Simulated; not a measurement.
# FO, BLYP: a self-consistent calculation at fixed positions

Program: an electronic-structure code (development build), plane waves with its own PAW datasets. The system is an isolated atom, molecule or cluster in a periodic box.

## Input

Lengths are in Å, energies in eV and positions fractional. Keys for the starting density, mixing and convergence are left out.

```yaml
crystal:
  lattice:
    - [10.823709, 0.0, 0.0]
    - [0.0, 10.823709, 0.0]
    - [0.0, 0.0, 10.823709]
  atoms:
    - { symbol: F, position: [0.5, 0.5, 0.445306382], spin: 0.5 }
    - { symbol: O, position: [0.5, 0.5, 0.554693618], spin: 0.5 }
kpoints:
  mp_grid: { grid: [1, 1, 1], shift: [0.0, 0.0, 0.0] }
magnetization:
  spin_polarized: true
scf:
  occupations: { method: fermi_dirac }
hamiltonian:
  pseudopotentials: { kind: paw }
  xc: blyp
basis:
  ecutwfc: 420
```

## Result

- Free energy: -1372.8609 eV per cell, -686.4305 eV per atom (its zero depends on the PAW datasets)
- Energy extrapolated to zero smearing: -1372.8177 eV per cell
- Valence electrons: 13
- k-points at the start of the run: 1 (the crystal's symmetry wasn't imposed)
- Spin: collinear
- Total spin moment of the cell: about 1.0 μB

Electrons near each atom are the smooth valence density's integral over a sphere (radii in Å: F 0.96, O 0.95). The spheres may overlap, only waves up to 11 Å⁻¹ are summed, and the values aren't ionic charges. The spin moments are the program's own, from other spheres that don't overlap.

| Atom | Electrons | Spin moment, μB |
|---|---|---|
| F 1 | 7.12 | 0.17 |
| O 2 | 6.04 | 0.39 |

Long-wave Fourier components of the smooth valence density, as its integral over the cell times exp(-iG·r), in electrons:

| h k l | d, Å | Re | Im |
|---|---|---|---|
| 0 0 1 | 10.824 | -11.9 | -0.26 |
| 0 1 0 | 10.824 | -12.6 | 0.00 |
| 1 0 0 | 10.824 | -12.7 | 0.00 |
| 0 1 1 | 7.654 | 11.6 | 0.28 |
| 0 1 -1 | 7.654 | 11.6 | -0.28 |
| 1 0 1 | 7.654 | 11.6 | 0.27 |
| 1 0 -1 | 7.654 | 11.6 | -0.27 |
| 1 1 0 | 7.654 | 12.3 | 0.00 |
| 1 -1 0 | 7.654 | 12.3 | 0.00 |
| 1 1 1 | 6.249 | -11.3 | -0.28 |
| 1 1 -1 | 6.249 | -11.3 | 0.28 |
| 1 -1 1 | 6.249 | -11.3 | -0.28 |
| 1 -1 -1 | 6.249 | -11.3 | 0.28 |
| 0 0 2 | 5.412 | 9.00 | 0.53 |

This state isn't known to be the ground state.
